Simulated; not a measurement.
# P4Cu2Y2, RPBE: a self-consistent calculation at fixed positions

Program: an electronic-structure code (development build), plane waves with its own PAW datasets. The cell is strained, with displaced atoms. It was generated, and needn't be a real material.

## Input

Lengths are in Å, energies in eV and positions fractional. Keys for the starting density, mixing and convergence are left out.

```yaml
crystal:
  lattice:
    - [2.641535, 2.647038, 0.003059]
    - [2.640022, -2.645541, 0.012105]
    - [-0.027789, 0.016399, -9.647071]
  atoms:
    - { symbol: P, position: [0.245601, 0.254568, 0.005956] }
    - { symbol: P, position: [0.765206, 0.738605, 0.98587] }
    - { symbol: Cu, position: [0.294125, 0.267073, 0.512844] }
    - { symbol: Cu, position: [0.755641, 0.738851, 0.512946] }
    - { symbol: "Y", position: [0.223359, 0.734777, 0.78105] }
    - { symbol: "Y", position: [0.725599, 0.252787, 0.242381] }
    - { symbol: P, position: [0.258845, 0.705965, 0.343401] }
    - { symbol: P, position: [0.774781, 0.237924, 0.65234] }
kpoints:
  mp_grid: { grid: [5, 5, 2], shift: [0.5, 0.0, 0.0] }
magnetization:
  spin_polarized: true
  magnetic_field: 38.02
scf:
  occupations: { method: fermi_dirac, width: 0.0177 }
hamiltonian:
  pseudopotentials: { kind: paw }
  xc: rpbe
basis:
  ecutwfc: 420
```

## Result

- Free energy: -24013.5517 eV per cell, -3001.6940 eV per atom (its zero depends on the PAW datasets)
- Energy extrapolated to zero smearing: -24013.5500 eV per cell
- Valence electrons: 80
- k-points at the start of the run: 26
- Spin: collinear, with every site's spin moment under 0.01 μB

Electrons near each atom are the smooth valence density's integral over a sphere (radii in Å: P 1.39, Cu 1.40, Y 1.40). The spheres may overlap, only waves up to 11 Å⁻¹ are summed, and the values aren't ionic charges.

| Atom | Electrons |
|---|---|
| P 1 | 4.49 |
| P 2 | 4.49 |
| Cu 3 | 18.99 |
| Cu 4 | 18.95 |
| Y 5 | 9.06 |
| Y 6 | 8.99 |
| P 7 | 4.78 |
| P 8 | 4.91 |

Long-wave Fourier components of the smooth valence density, as its integral over the cell times exp(-iG·r), in electrons:

| h k l | d, Å | Re | Im |
|---|---|---|---|
| 0 0 1 | 9.647 | -30.4 | 2.97 |
| 0 0 2 | 4.824 | 22.4 | -2.92 |
| 1 0 0 | 3.740 | -3.10 | 0.54 |
| 0 1 0 | 3.737 | -4.38 | -0.03 |
| 0 1 -1 | 3.493 | 11.2 | 0.94 |
| 1 0 -1 | 3.489 | -3.70 | -3.68 |
| 1 0 1 | 3.485 | 11.7 | 0.61 |
| 0 1 1 | 3.477 | -5.89 | 0.96 |
| 0 0 3 | 3.216 | -25.2 | 8.64 |
| 0 1 -2 | 2.964 | 4.08 | 0.72 |
| 1 0 -2 | 2.958 | -8.61 | -0.39 |
| 1 0 2 | 2.953 | 2.03 | 0.87 |
| 0 1 2 | 2.945 | -7.99 | -0.02 |
| 1 -1 0 | 2.646 | 18.3 | -4.24 |

This state isn't known to be the ground state.
